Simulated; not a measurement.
# S2Ag2Cu2, a composed functional: a self-consistent calculation at fixed positions

Program: an electronic-structure code (development build), plane waves with its own PAW datasets. The cell is strained, with displaced atoms. It was generated, and needn't be a real material.

## Input

Lengths are in Å, energies in eV and positions fractional. Keys for the starting density, mixing and convergence are left out.

```yaml
crystal:
  lattice:
    - [2.037775, 3.325668, 0.064331]
    - [1.980433, -3.290712, -0.118294]
    - [0.106198, -0.219095, -7.941862]
  atoms:
    - { symbol: S, position: [0.79107, 0.215069, 0.749161] }
    - { symbol: S, position: [0.17918, 0.799279, 0.266267] }
    - { symbol: Ag, position: [0.035982, 0.002808, 0.012847] }
    - { symbol: Ag, position: [0.006918, 0.991818, 0.495401] }
    - { symbol: Cu, position: [0.489822, 0.541096, 0.738271] }
    - { symbol: Cu, position: [0.522067, 0.477747, 0.224516] }
kpoints:
  mp_grid: { grid: [3, 3, 1], shift: [0, 0, 0] }
magnetization:
  spin_polarized: false
scf:
  occupations: { method: fermi_dirac, width: 0.0808 }
hamiltonian:
  pseudopotentials: { kind: paw }
  xc: { preset: r2scan0, exx: 0.197 }
basis:
  ecutwfc: 500
```

## Result

The hybrid ran on the mesh above. Its free energy and density were then corrected to a 5×5×3 mesh, by adding the change that an r2SCAN run showed between the two meshes.

- Free energy: -30278.1067 eV per cell, -5046.3511 eV per atom (its zero depends on the PAW datasets)
- Valence electrons: 88
- k-points at the start of the run: 5
- Spin: not polarised

Electrons near each atom are the smooth valence density's integral over a sphere (radii in Å: S 1.32, Ag 1.40, Cu 1.40). The spheres may overlap, only waves up to 11 Å⁻¹ are summed, and the values aren't ionic charges.

| Atom | Electrons |
|---|---|
| S 1 | 5.60 |
| S 2 | 5.74 |
| Ag 3 | 18.22 |
| Ag 4 | 18.14 |
| Cu 5 | 18.88 |
| Cu 6 | 18.81 |

Long-wave Fourier components of the smooth valence density, as the integral over the cell of the density times exp(-iG·r), in electrons:

| h k l | d, Å | Re | Im |
|---|---|---|---|
| 0 0 1 | 7.931 | 0.93 | -1.74 |
| 0 0 2 | 3.965 | -9.40 | -8.29 |
| 1 0 0 | 3.461 | -1.20 | -2.32 |
| 0 1 0 | 3.405 | -1.01 | 2.16 |
| 1 -1 0 | 3.304 | 50.7 | -4.15 |
| 0 1 1 | 3.189 | -1.75 | -3.30 |
| 1 0 -1 | 3.178 | 0.87 | 0.47 |
| 1 0 1 | 3.166 | -4.38 | -3.89 |
| 1 -1 -1 | 3.112 | 13.3 | -0.31 |
| 0 1 -1 | 3.071 | -0.84 | -0.30 |
| 1 -1 1 | 2.991 | -10.6 | -4.05 |
| 0 1 2 | 2.652 | 47.3 | 4.02 |
| 0 0 3 | 2.643 | -3.01 | -5.10 |
| 1 0 -2 | 2.614 | 46.8 | -9.41 |

This state isn't known to be the ground state.
